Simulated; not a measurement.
# Tm3S6Rb3, PBE: a self-consistent calculation at fixed positions

Program: an electronic-structure code (development build), plane waves with its own PAW datasets. The cell is a slab in vacuum. It was generated, and needn't be a real material.

## Input

Lengths are in Å, energies in eV and positions fractional. Keys for the starting density, mixing and convergence are left out.

```yaml
crystal:
  lattice:
    - [4.08043, 0.0, 0.0]
    - [2.034543, -3.532121, 0.0]
    - [0.0, 0.0, 37.66562575]
  atoms:
    - { symbol: Tm, position: [0.35802, 0.391542, 0.26010057] }
    - { symbol: Tm, position: [0.013263, 0.077916, 0.46471302] }
    - { symbol: Tm, position: [0.669886, 0.730661, 0.67123861] }
    - { symbol: S, position: [0.051881, 0.050682, 0.3008537] }
    - { symbol: S, position: [0.692324, 0.680571, 0.51054532] }
    - { symbol: S, position: [0.332033, 0.396073, 0.71018444] }
    - { symbol: S, position: [0.731792, 0.711121, 0.22566995] }
    - { symbol: S, position: [0.363805, 0.376454, 0.43003252] }
    - { symbol: S, position: [0.996153, 0.057676, 0.63556813] }
    - { symbol: Rb, position: [0.694665, 0.682839, 0.36582877] }
    - { symbol: Rb, position: [0.36657, 0.389185, 0.56881526] }
    - { symbol: Rb, position: [0.002249, 0.047404, 0.77433005] }
kpoints:
  mp_grid: { grid: [5, 5, 1], shift: [0.5, 0.0, 0.0] }
magnetization:
  spin_polarized: false
scf:
  occupations: { method: fermi_dirac }
  lower_state_search: "off"
hamiltonian:
  pseudopotentials: { kind: paw }
  xc: pbe
efield:
  axis: 3
  dipole_correction: true
basis:
  ecutwfc: 420
```

## Result

- Free energy: -53965.9620 eV per cell, -4497.1635 eV per atom (its zero depends on the PAW datasets)
- Energy extrapolated to zero smearing: -53965.3206 eV per cell
- Valence electrons: 132
- k-points at the start of the run: 13
- Spin: not polarised

Electrons near each atom are the smooth valence density's integral over a sphere (radii in Å: Tm 1.40, S 1.32, Rb 1.40). The spheres may overlap, only waves up to 11 Å⁻¹ are summed, and the values aren't ionic charges.

| Atom | Electrons |
|---|---|
| Tm 1 | 20.82 |
| Tm 2 | 20.79 |
| Tm 3 | 20.82 |
| S 4 | 5.26 |
| S 5 | 5.27 |
| S 6 | 5.32 |
| S 7 | 5.25 |
| S 8 | 5.40 |
| S 9 | 5.36 |
| Rb 10 | 7.47 |
| Rb 11 | 7.46 |
| Rb 12 | 7.44 |

Long-wave Fourier components of the smooth valence density, as the integral over the cell of the density times exp(-iG·r), in electrons:

| h k l | d, Å | Re | Im |
|---|---|---|---|
| 0 0 1 | 37.666 | -65.1 | -5.27 |
| 0 0 2 | 18.833 | -24.8 | -4.98 |
| 0 0 3 | 12.555 | 13.6 | 4.90 |
| 0 0 4 | 9.416 | 31.9 | 25.1 |
| 0 0 5 | 7.533 | -22.5 | -46.6 |
| 0 0 6 | 6.278 | -1.51 | 20.0 |
| 0 0 7 | 5.381 | -3.13 | 17.3 |
| 0 0 8 | 4.708 | 1.13 | -6.11 |
| 0 0 9 | 4.185 | 21.9 | -35.1 |
| 0 0 10 | 3.767 | -28.1 | 41.3 |
| 1 0 0 | 3.536 | -0.88 | 1.11 |
| 0 1 0 | 3.532 | -2.41 | -2.38 |
| 1 1 0 | 3.531 | 1.51 | -2.16 |
| 1 0 1 | 3.520 | -24.4 | -0.33 |

This state isn't known to be the ground state. Spin polarisation was switched off, and a magnetic state may lie much lower.
